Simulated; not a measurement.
# NiY, r2SCAN with spin-orbit coupling: a self-consistent calculation at fixed positions

Program: an electronic-structure code (development build), plane waves with its own PAW datasets. The cell is a known structure type with other elements put in, then strained and with its atoms displaced. It was generated, and needn't be a real material.

## Input

Lengths are in Å, energies in eV and positions fractional. Keys for the starting density, mixing and convergence are left out.

```yaml
crystal:
  lattice:
    - [-0.071927, 2.868622, 2.741201]
    - [2.764562, -0.073318, 2.742593]
    - [2.618325, 2.723776, 0.072919]
  atoms:
    - { symbol: Ni, position: [0.958868, 0.957308, 0.037089], spin: 2, spin_axis: [0.69288, 0.72079, 0.0193] }
    - { symbol: "Y", position: [0.474555, 0.535716, 0.520967] }
kpoints:
  mp_grid: { grid: [6, 6, 6], shift: [0.5, 0.5, 0.0] }
magnetization:
  noncollinear: true
  spin_orbit: true
scf:
  occupations: { method: fermi_dirac }
hamiltonian:
  pseudopotentials: { kind: paw_fr }
  xc: r2scan
basis:
  ecutwfc: 500
```

## Result

- Free energy: -9698.8231 eV per cell, -4849.4115 eV per atom (its zero depends on the PAW datasets)
- Energy extrapolated to zero smearing: -9698.8014 eV per cell
- Valence electrons: 29
- k-points at the start of the run: 216
- Spin: spinor wavefunctions, with every site's spin moment under 0.01 μB

Electrons near each atom are the smooth valence density's integral over a sphere (radii in Å: Ni 1.38, Y 1.40). The spheres may overlap, only waves up to 11 Å⁻¹ are summed, and the values aren't ionic charges.

| Atom | Electrons |
|---|---|
| Ni 1 | 17.71 |
| Y 2 | 8.97 |

Long-wave Fourier components of the smooth valence density, as its integral over the cell times exp(-iG·r), in electrons:

| h k l | d, Å | Re | Im |
|---|---|---|---|
| 0 1 0 | 3.262 | 8.11 | 5.08 |
| 1 0 0 | 3.256 | 8.10 | 2.73 |
| 1 1 1 | 3.152 | 7.96 | 5.16 |
| 0 0 1 | 3.040 | 8.11 | -2.49 |
| 1 0 1 | 2.825 | 18.1 | 0.47 |
| 0 1 1 | 2.720 | 17.3 | -1.13 |
| 1 1 0 | 2.704 | 15.8 | 6.25 |
| 1 -1 0 | 2.042 | 13.5 | 1.00 |
| 2 1 1 | 1.981 | 11.7 | 5.38 |
| 1 2 1 | 1.946 | 11.1 | 4.39 |
| 0 1 -1 | 1.927 | 11.6 | 4.67 |
| 1 0 -1 | 1.891 | 11.2 | 5.45 |
| 1 1 2 | 1.887 | 12.4 | -0.20 |
| 2 0 1 | 1.738 | 6.83 | 2.21 |

This state isn't known to be the ground state.
